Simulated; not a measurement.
# Y2As2N8, r2SCAN with spin-orbit coupling: a self-consistent calculation at fixed positions

Program: an electronic-structure code (development build), plane waves with its own PAW datasets. The cell is a known structure type with other elements put in, at an estimated volume. It was generated, and needn't be a real material.

## Input

Lengths are in Å, energies in eV and positions fractional. Keys for the starting density, mixing and convergence are left out.

```yaml
crystal:
  lattice:
    - [-3.431518, 3.431518, 3.122233]
    - [3.431518, -3.431518, 3.122233]
    - [3.431518, 3.431518, -3.122233]
  atoms:
    - { symbol: "Y", position: [0.0, 0.0, 0.0] }
    - { symbol: "Y", position: [0.75, 0.25, 0.5] }
    - { symbol: As, position: [0.5, 0.5, 0.0] }
    - { symbol: As, position: [0.25, 0.75, 0.5] }
    - { symbol: "N", position: [0.477, 0.301, 0.176] }
    - { symbol: "N", position: [0.051, 0.375, 0.324] }
    - { symbol: "N", position: [0.125, 0.301, 0.824] }
    - { symbol: "N", position: [0.051, 0.727, 0.676] }
    - { symbol: "N", position: [0.273, 0.949, 0.324] }
    - { symbol: "N", position: [0.699, 0.523, 0.824] }
    - { symbol: "N", position: [0.625, 0.949, 0.676] }
    - { symbol: "N", position: [0.699, 0.875, 0.176] }
kpoints:
  mp_grid: { grid: [4, 4, 4], shift: [0.0, 0.0, 0.0] }
magnetization:
  noncollinear: true
  spin_orbit: true
scf:
  occupations: { method: fermi_dirac }
hamiltonian:
  pseudopotentials: { kind: paw_fr }
  xc: r2scan
basis:
  ecutwfc: 500
```

## Result

- Free energy: -20500.0639 eV per cell, -1708.3387 eV per atom (its zero depends on the PAW datasets)
- Energy extrapolated to zero smearing: -20499.8657 eV per cell
- Valence electrons: 92
- k-points at the start of the run: 13
- Spin: spinor wavefunctions, with every site's spin moment under 0.01 μB

Electrons near each atom are the smooth valence density's integral over a sphere (radii in Å: Y 1.40, As 1.40, N 1.02). The spheres may overlap, only waves up to 11 Å⁻¹ are summed, and the values aren't ionic charges.

| Atom | Electrons |
|---|---|
| Y 1 | 9.50 |
| Y 2 | 9.50 |
| As 3 | 16.32 |
| As 4 | 16.32 |
| N 5 | 4.90 |
| N 6 | 4.90 |
| N 7 | 4.90 |
| N 8 | 4.90 |
| N 9 | 4.90 |
| N 10 | 4.90 |
| N 11 | 4.90 |
| N 12 | 4.90 |

Long-wave Fourier components of the smooth valence density, as its integral over the cell times exp(-iG·r), in electrons:

| h k l | d, Å | Re | Im |
|---|---|---|---|
| 0 1 0 | 4.619 | -3.83 | 3.83 |
| 0 1 -1 | 4.619 | -3.83 | -3.83 |
| 1 0 0 | 4.619 | -3.83 | -3.83 |
| 1 0 -1 | 4.619 | -3.83 | 3.83 |
| 1 -1 -1 | 3.432 | 39.5 | 0.00 |
| 1 -1 1 | 3.432 | 39.5 | 0.00 |
| 0 1 1 | 2.755 | -10.5 | -10.5 |
| 1 -2 0 | 2.755 | -10.5 | 10.5 |
| 1 -2 1 | 2.755 | -10.5 | -10.5 |
| 2 -1 0 | 2.755 | -10.5 | 10.5 |
| 2 -1 -1 | 2.755 | -10.5 | -10.5 |
| 0 1 -2 | 2.755 | -10.5 | 10.5 |
| 1 0 1 | 2.755 | -10.5 | 10.5 |
| 1 0 -2 | 2.755 | -10.5 | -10.5 |

A later search on this cell and these settings reached a lower state, so the state above isn't the ground state.
